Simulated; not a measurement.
# RuK2F6, PBE: a self-consistent calculation at fixed positions

Program: an electronic-structure code (development build), plane waves with its own PAW datasets. The cell is a known structure type with other elements put in, at an estimated volume. It was generated, and needn't be a real material.

## Input

Lengths are in Å, energies in eV and positions fractional. Keys for the starting density, mixing and convergence are left out.

```yaml
crystal:
  lattice:
    - [0.0, 4.14939074, 4.14939074]
    - [4.14939074, 0.0, 4.14939074]
    - [4.14939074, 4.14939074, 0.0]
  symmetry: { detect: false, time_reversal: true }
  atoms:
    - { symbol: Ru, position: [0.0, 0.0, 0.0], spin: 4.0 }
    - { symbol: K, position: [0.25, 0.25, 0.25] }
    - { symbol: K, position: [0.75, 0.75, 0.75] }
    - { symbol: F, position: [0.766016074, 0.233983926, 0.233983926] }
    - { symbol: F, position: [0.233983926, 0.766016074, 0.766016074] }
    - { symbol: F, position: [0.233983926, 0.766016074, 0.233983926] }
    - { symbol: F, position: [0.766016074, 0.233983926, 0.766016074] }
    - { symbol: F, position: [0.233983926, 0.233983926, 0.766016074] }
    - { symbol: F, position: [0.766016074, 0.766016074, 0.233983926] }
kpoints:
  mp_grid: { grid: [4, 4, 4], shift: [0.0, 0.0, 0.0] }
magnetization:
  spin_polarized: true
scf:
  occupations: { method: fermi_dirac, width: 0.0131 }
hamiltonian:
  pseudopotentials: { kind: paw }
  xc: pbe
basis:
  ecutwfc: 420
```

## Result

- Free energy: -13808.6363 eV per cell, -1534.2929 eV per atom (its zero depends on the PAW datasets)
- Energy extrapolated to zero smearing: -13808.6348 eV per cell
- Valence electrons: 76
- k-points at the start of the run: 36
- Spin: collinear
- Total spin moment of the cell: about 2.0 μB

Electrons near each atom are the smooth valence density's integral over a sphere (radii in Å: Ru 1.40, K 1.40, F 0.96). The spheres may overlap, only waves up to 11 Å⁻¹ are summed, and the values aren't ionic charges. The spin moments are the program's own, from other spheres that don't overlap.

| Atom | Electrons | Spin moment, μB |
|---|---|---|
| Ru 1 | 15.73 | 1.14 |
| K 2 | 7.81 | 0.00 |
| K 3 | 7.81 | 0.00 |
| F 4 | 6.69 | 0.07 |
| F 5 | 6.69 | 0.07 |
| F 6 | 6.69 | 0.07 |
| F 7 | 6.69 | 0.07 |
| F 8 | 6.69 | 0.07 |
| F 9 | 6.69 | 0.07 |

Long-wave Fourier components of the smooth valence density, as the integral over the cell of the density times exp(-iG·r), in electrons:

| h k l | d, Å | Re | Im |
|---|---|---|---|
| 0 0 1 | 4.791 | 16.4 | 0.00 |
| 0 1 0 | 4.791 | 16.4 | 0.00 |
| 1 0 0 | 4.791 | 16.4 | 0.00 |
| 1 1 1 | 4.791 | 16.3 | 0.00 |
| 0 1 1 | 4.149 | 11.7 | 0.00 |
| 1 0 1 | 4.149 | 11.7 | 0.00 |
| 1 1 0 | 4.149 | 11.7 | 0.00 |
| 0 1 -1 | 2.934 | 8.80 | 0.00 |
| 1 0 -1 | 2.934 | 8.80 | 0.00 |
| 1 1 2 | 2.934 | 8.70 | 0.00 |
| 1 -1 0 | 2.934 | 8.80 | 0.00 |
| 1 2 1 | 2.934 | 8.70 | 0.00 |
| 2 1 1 | 2.934 | 8.70 | 0.00 |
| 0 1 2 | 2.502 | 6.93 | 0.00 |

This state isn't known to be the ground state.
